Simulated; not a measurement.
# CsScS2, r2SCAN: a self-consistent calculation at fixed positions

Program: an electronic-structure code (development build), plane waves with its own PAW datasets. The cell is a known structure type with other elements put in, then strained and with its atoms displaced. It was generated, and needn't be a real material.

## Input

Lengths are in Å, energies in eV and positions fractional. Keys for the starting density, mixing and convergence are left out.

```yaml
crystal:
  lattice:
    - [1.998494, 3.376219, 0.042413]
    - [-1.889208, 3.313123, 0.017347]
    - [0.012998, -2.161743, 7.73492]
  atoms:
    - { symbol: Cs, position: [0.994575, 0.022151, 0.00127] }
    - { symbol: Sc, position: [0.489819, 0.52266, 0.502414] }
    - { symbol: S, position: [0.231174, 0.24066, 0.690488] }
    - { symbol: S, position: [0.766295, 0.762631, 0.312656] }
kpoints:
  mp_grid: { grid: [5, 6, 3], shift: [0.0, 0.5, 0.0] }
magnetization:
  spin_polarized: false
scf:
  occupations: { method: methfessel_paxton, width: 0.0599 }
  lower_state_search: "off"
hamiltonian:
  pseudopotentials: { kind: paw }
  xc: r2scan
basis:
  ecutwfc: 500
```

## Result

- Free energy: -9645.8376 eV per cell, -2411.4594 eV per atom (its zero depends on the PAW datasets)
- Energy extrapolated to zero smearing: -9645.8376 eV per cell
- Valence electrons: 32
- k-points at the start of the run: 45
- Spin: not polarised

Electrons near each atom are the smooth valence density's integral over a sphere (radii in Å: Cs 1.40, Sc 1.40, S 1.32). The spheres may overlap, only waves up to 11 Å⁻¹ are summed, and the values aren't ionic charges.

| Atom | Electrons |
|---|---|
| Cs 1 | 6.74 |
| Sc 2 | 9.36 |
| S 3 | 5.41 |
| S 4 | 5.40 |

Long-wave Fourier components of the smooth valence density, as its integral over the cell times exp(-iG·r), in electrons:

| h k l | d, Å | Re | Im |
|---|---|---|---|
| 0 0 1 | 7.753 | -6.48 | 0.13 |
| 0 0 2 | 3.877 | 6.39 | -0.19 |
| 1 0 0 | 3.382 | -2.36 | -0.31 |
| 1 1 -1 | 3.301 | -1.81 | 0.09 |
| 0 1 0 | 3.279 | -2.64 | 0.46 |
| 1 0 -1 | 3.253 | 4.16 | 0.57 |
| 1 1 0 | 3.228 | 3.99 | -0.87 |
| 0 1 -1 | 3.188 | 4.14 | -1.28 |
| 1 0 1 | 2.966 | 13.8 | 0.37 |
| 1 1 -2 | 2.877 | 12.9 | -0.46 |
| 0 1 1 | 2.876 | 13.1 | -1.43 |
| 1 1 1 | 2.737 | -0.94 | 0.25 |
| 1 0 -2 | 2.724 | -0.59 | -0.35 |
| 0 1 -2 | 2.701 | -0.55 | 0.40 |

This state isn't known to be the ground state.
